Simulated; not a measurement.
# N2Zn2Li2, a composed functional: a self-consistent calculation at fixed positions

Program: an electronic-structure code (development build), plane waves with its own PAW datasets. The cell is strained, with displaced atoms. It was generated, and needn't be a real material.

## Input

Lengths are in Å, energies in eV and positions fractional. Keys for the starting density, mixing and convergence are left out.

```yaml
crystal:
  lattice:
    - [-2.350581, -0.080657, 2.32762]
    - [2.416632, -0.052892, 2.39367]
    - [0.027765, 4.85912, -0.133548]
  atoms:
    - { symbol: "N", position: [0.001655, 0.007259, 0.999488] }
    - { symbol: "N", position: [0.490873, 0.505616, 0.49505] }
    - { symbol: Zn, position: [0.990894, 0.497837, 0.750224] }
    - { symbol: Zn, position: [0.516147, 0.994543, 0.257469] }
    - { symbol: Li, position: [0.003735, 0.49652, 0.245427] }
    - { symbol: Li, position: [0.490705, 0.998481, 0.753466] }
kpoints:
  mp_grid: { grid: [4, 3, 2], shift: [0, 0, 0] }
magnetization:
  spin_polarized: false
scf:
  occupations: { method: fermi_dirac }
hamiltonian:
  pseudopotentials: { kind: paw }
  xc: { exchange: pbe, correlation: pbe, exx: { coeff: 0.087 } }
basis:
  ecutwfc: 420
```

## Result

The hybrid ran on the mesh above. Its free energy and density were then corrected to a 5×5×4 mesh, by adding the change that a PBE run showed between the two meshes.

- Free energy: -7816.7817 eV per cell, -1302.7970 eV per atom (its zero depends on the PAW datasets)
- Valence electrons: 40
- k-points at the start of the run: 14
- Spin: not polarised

Electrons near each atom are the smooth valence density's integral over a sphere (radii in Å: N 1.02, Zn 1.40, Li 1.40). The spheres may overlap, only waves up to 11 Å⁻¹ are summed, and the values aren't ionic charges.

| Atom | Electrons |
|---|---|
| N 1 | 4.92 |
| N 2 | 4.93 |
| Zn 3 | 11.85 |
| Zn 4 | 11.87 |
| Li 5 | 3.99 |
| Li 6 | 3.93 |

Long-wave Fourier components of the smooth valence density, as the integral over the cell of the density times exp(-iG·r), in electrons:

| h k l | d, Å | Re | Im |
|---|---|---|---|
| 0 0 1 | 4.853 | -0.34 | -0.12 |
| 0 1 0 | 3.400 | -0.01 | 0.12 |
| 1 0 0 | 3.305 | 0.04 | 0.98 |
| 0 1 -1 | 2.826 | 5.95 | 12.2 |
| 1 0 -1 | 2.795 | 6.59 | -12.5 |
| 0 1 1 | 2.745 | 6.41 | -12.6 |
| 1 0 1 | 2.673 | 7.07 | 12.4 |
| 0 0 2 | 2.427 | -12.6 | 0.90 |
| 1 -1 0 | 2.383 | -12.5 | 1.04 |
| 1 1 0 | 2.357 | -12.5 | -0.22 |
| 1 1 -1 | 2.169 | -0.83 | -0.15 |
| 1 -1 -1 | 2.150 | -1.14 | -0.05 |
| 1 -1 1 | 2.128 | 1.60 | -0.31 |
| 1 1 1 | 2.075 | 1.24 | -0.26 |

This state isn't known to be the ground state.
